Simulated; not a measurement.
# MnAs, PBE +U: a self-consistent calculation at fixed positions

Program: an electronic-structure code (development build), plane waves with its own PAW datasets. The cell is a known structure type with other elements put in, at an estimated volume. It was generated, and needn't be a real material.

## Input

Lengths are in Å, energies in eV and positions fractional. Keys for the starting density, mixing and convergence are left out.

```yaml
crystal:
  lattice:
    - [0.0, 2.57144111, 2.57144111]
    - [2.57144111, 0.0, 2.57144111]
    - [2.57144111, 2.57144111, 0.0]
  atoms:
    - { symbol: Mn, position: [0.0, 0.0, 0.0], spin: 4.0 }
    - { symbol: As, position: [0.5, 0.5, 0.5] }
kpoints:
  mp_grid: { grid: [6, 6, 6], shift: [0.0, 0.0, 0.0] }
magnetization:
  spin_polarized: true
scf:
  occupations: { method: fermi_dirac, width: 0.0505 }
hamiltonian:
  pseudopotentials: { kind: paw }
  xc: pbe
  hubbard:
    projectors: all-electron-ortho-atomic
    sites: [{ species: Mn, l: d, u_eff: 3.05 }]
basis:
  ecutwfc: 420
```

## Result

- Free energy: -8753.8555 eV per cell, -4376.9278 eV per atom (its zero depends on the PAW datasets)
- Energy extrapolated to zero smearing: -8753.8527 eV per cell
- Valence electrons: 30
- k-points at the start of the run: 16
- Spin: collinear
- Total spin moment of the cell: about 4.0 μB

Electrons near each atom are the smooth valence density's integral over a sphere (radii in Å: Mn 1.40, As 1.40). The spheres may overlap, only waves up to 11 Å⁻¹ are summed, and the values aren't ionic charges. The spin moments are the program's own, from other spheres that don't overlap.

| Atom | Electrons | Spin moment, μB |
|---|---|---|
| Mn 1 | 14.27 | 4.01 |
| As 2 | 14.29 | -0.20 |

Eigenvalues of the Hubbard occupation matrices (spin up; spin down):

- Mn 1 3d: 0.92 0.92 0.99 0.99 0.99; 0.06 0.06 0.06 0.23 0.23

Long-wave Fourier components of the smooth valence density, as its integral over the cell times exp(-iG·r), in electrons:

| h k l | d, Å | Re | Im |
|---|---|---|---|
| 0 0 1 | 2.969 | 0.24 | 0.00 |
| 0 1 0 | 2.969 | 0.24 | 0.00 |
| 1 0 0 | 2.969 | 0.24 | 0.00 |
| 1 1 1 | 2.969 | 0.24 | 0.00 |
| 0 1 1 | 2.571 | 18.3 | 0.00 |
| 1 0 1 | 2.571 | 18.3 | 0.00 |
| 1 1 0 | 2.571 | 18.3 | 0.00 |
| 0 1 -1 | 1.818 | 13.2 | 0.00 |
| 1 0 -1 | 1.818 | 13.2 | 0.00 |
| 1 1 2 | 1.818 | 13.2 | 0.00 |
| 1 -1 0 | 1.818 | 13.2 | 0.00 |
| 1 2 1 | 1.818 | 13.2 | 0.00 |
| 2 1 1 | 1.818 | 13.2 | 0.00 |
| 0 1 2 | 1.551 | 0.25 | 0.00 |

This state isn't known to be the ground state.
